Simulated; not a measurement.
# Ge2O8Pt4, PBEsol: a self-consistent calculation at fixed positions

Program: an electronic-structure code (development build), plane waves with its own PAW datasets. The cell is a known structure type with other elements put in, at an estimated volume. It was generated, and needn't be a real material.

## Input

Lengths are in Å, energies in eV and positions fractional. Keys for the starting density, mixing and convergence are left out.

```yaml
crystal:
  lattice:
    - [0.0, 4.386038, 4.386038]
    - [4.386038, 0.0, 4.386038]
    - [4.386038, 4.386038, 0.0]
  atoms:
    - { symbol: Ge, position: [0.0, 0.0, 0.0] }
    - { symbol: Ge, position: [0.25, 0.25, 0.25] }
    - { symbol: O, position: [0.375, 0.375, 0.375] }
    - { symbol: O, position: [0.375, 0.875, 0.875] }
    - { symbol: O, position: [0.375, 0.375, 0.875] }
    - { symbol: O, position: [0.875, 0.375, 0.875] }
    - { symbol: O, position: [0.875, 0.375, 0.375] }
    - { symbol: O, position: [0.875, 0.875, 0.875] }
    - { symbol: O, position: [0.375, 0.875, 0.375] }
    - { symbol: O, position: [0.875, 0.875, 0.375] }
    - { symbol: Pt, position: [0.625, 0.625, 0.625] }
    - { symbol: Pt, position: [0.125, 0.625, 0.625] }
    - { symbol: Pt, position: [0.625, 0.625, 0.125] }
    - { symbol: Pt, position: [0.625, 0.125, 0.625] }
kpoints:
  mp_grid: { grid: [4, 4, 4], shift: [0.0, 0.0, 0.0] }
magnetization:
  spin_polarized: false
scf:
  occupations: { method: fermi_dirac, width: 0.0347 }
  lower_state_search: "off"
hamiltonian:
  pseudopotentials: { kind: paw }
  xc: pbesol
basis:
  ecutwfc: 420
```

## Result

- Free energy: -62512.2387 eV per cell, -4465.1599 eV per atom (its zero depends on the PAW datasets)
- Energy extrapolated to zero smearing: -62512.2096 eV per cell
- Valence electrons: 148
- k-points at the start of the run: 8
- Spin: not polarised

Electrons near each atom are the smooth valence density's integral over a sphere (radii in Å: Ge 1.40, O 0.95, Pt 1.40). The spheres may overlap, only waves up to 11 Å⁻¹ are summed, and the values aren't ionic charges.

| Atom | Electrons |
|---|---|
| Ge 1 | 13.72 |
| Ge 2 | 13.72 |
| O 3 | 5.61 |
| O 4 | 5.61 |
| O 5 | 5.61 |
| O 6 | 5.61 |
| O 7 | 5.61 |
| O 8 | 5.61 |
| O 9 | 5.61 |
| O 10 | 5.61 |
| Pt 11 | 16.96 |
| Pt 12 | 16.96 |
| Pt 13 | 16.96 |
| Pt 14 | 16.96 |

Long-wave Fourier components of the smooth valence density, as its integral over the cell times exp(-iG·r), in electrons:

| h k l | d, Å | Re | Im |
|---|---|---|---|
| 0 0 1 | 5.065 | -9.08 | 9.08 |
| 0 1 0 | 5.065 | -9.08 | 9.08 |
| 1 0 0 | 5.065 | -9.08 | 9.08 |
| 1 1 1 | 5.065 | -9.08 | -9.08 |
| 0 1 -1 | 3.101 | 19.3 | 0.00 |
| 1 0 -1 | 3.101 | 19.3 | 0.00 |
| 1 1 2 | 3.101 | 19.3 | 0.00 |
| 1 2 1 | 3.101 | 19.3 | 0.00 |
| 1 -1 0 | 3.101 | 19.3 | 0.00 |
| 2 1 1 | 3.101 | 19.3 | 0.00 |
| 0 1 2 | 2.645 | 22.3 | 22.3 |
| 0 2 1 | 2.645 | 22.3 | 22.3 |
| 1 0 2 | 2.645 | 22.3 | 22.3 |
| 1 1 -1 | 2.645 | 22.3 | -22.3 |

This state isn't known to be the ground state.
